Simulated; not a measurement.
# Tm3ZnO, a composed functional: a self-consistent calculation at fixed positions

Program: an electronic-structure code (development build), plane waves with its own PAW datasets. The cell is a known structure type with other elements put in, at an estimated volume. It was generated, and needn't be a real material.

## Input

Lengths are in Å, energies in eV and positions fractional. Keys for the starting density, mixing and convergence are left out.

```yaml
crystal:
  lattice:
    - [4.556726, 0.0, 0.0]
    - [0.0, 4.556726, 0.0]
    - [0.0, 0.0, 4.556726]
  atoms:
    - { symbol: Tm, position: [0.0, 0.5, 0.5] }
    - { symbol: Tm, position: [0.5, 0.0, 0.5] }
    - { symbol: Tm, position: [0.5, 0.5, 0.0] }
    - { symbol: Zn, position: [0.0, 0.0, 0.0] }
    - { symbol: O, position: [0.5, 0.5, 0.5] }
kpoints:
  mp_grid: { grid: [2, 2, 2], shift: [0, 0, 0] }
magnetization:
  spin_polarized: false
scf:
  occupations: { method: gaussian, width: 0.0301 }
hamiltonian:
  pseudopotentials: { kind: paw }
  xc: { exchange: pbe, correlation: pbe, exx: { coeff: 0.428 } }
basis:
  ecutwfc: 420
```

## Result

The hybrid ran on the mesh above. Its free energy and density were then corrected to a 4×4×4 mesh, by adding the change that a PBE run showed between the two meshes.

- Free energy: -42604.5726 eV per cell, -8520.9145 eV per atom (its zero depends on the PAW datasets)
- Valence electrons: 87
- Spin: not polarised

Electrons near each atom are the smooth valence density's integral over a sphere (radii in Å: Tm 1.40, Zn 1.40, O 0.95). The spheres may overlap, only waves up to 11 Å⁻¹ are summed, and the values aren't ionic charges.

| Atom | Electrons |
|---|---|
| Tm 1 | 20.85 |
| Tm 2 | 20.87 |
| Tm 3 | 20.84 |
| Zn 4 | 11.31 |
| O 5 | 5.83 |

Long-wave Fourier components of the smooth valence density, as its integral over the cell times exp(-iG·r), in electrons:

| h k l | d, Å | Re | Im |
|---|---|---|---|
| 0 0 1 | 4.557 | -13.8 | 0.00 |
| 0 1 0 | 4.557 | -13.8 | 0.00 |
| 1 0 0 | 4.557 | -13.8 | 0.00 |
| 0 1 1 | 3.222 | -2.69 | 0.00 |
| 0 1 -1 | 3.222 | -2.70 | 0.00 |
| 1 0 1 | 3.222 | -2.69 | 0.00 |
| 1 0 -1 | 3.222 | -2.69 | 0.00 |
| 1 1 0 | 3.222 | -2.71 | 0.00 |
| 1 -1 0 | 3.222 | -2.71 | 0.00 |
| 1 1 1 | 2.631 | 46.5 | 0.00 |
| 1 1 -1 | 2.631 | 46.6 | 0.00 |
| 1 -1 1 | 2.631 | 46.5 | 0.00 |
| 1 -1 -1 | 2.631 | 46.6 | 0.00 |
| 0 0 2 | 2.278 | 49.2 | 0.00 |

A later search on this cell and these settings reached a lower state, so the state above isn't the ground state.
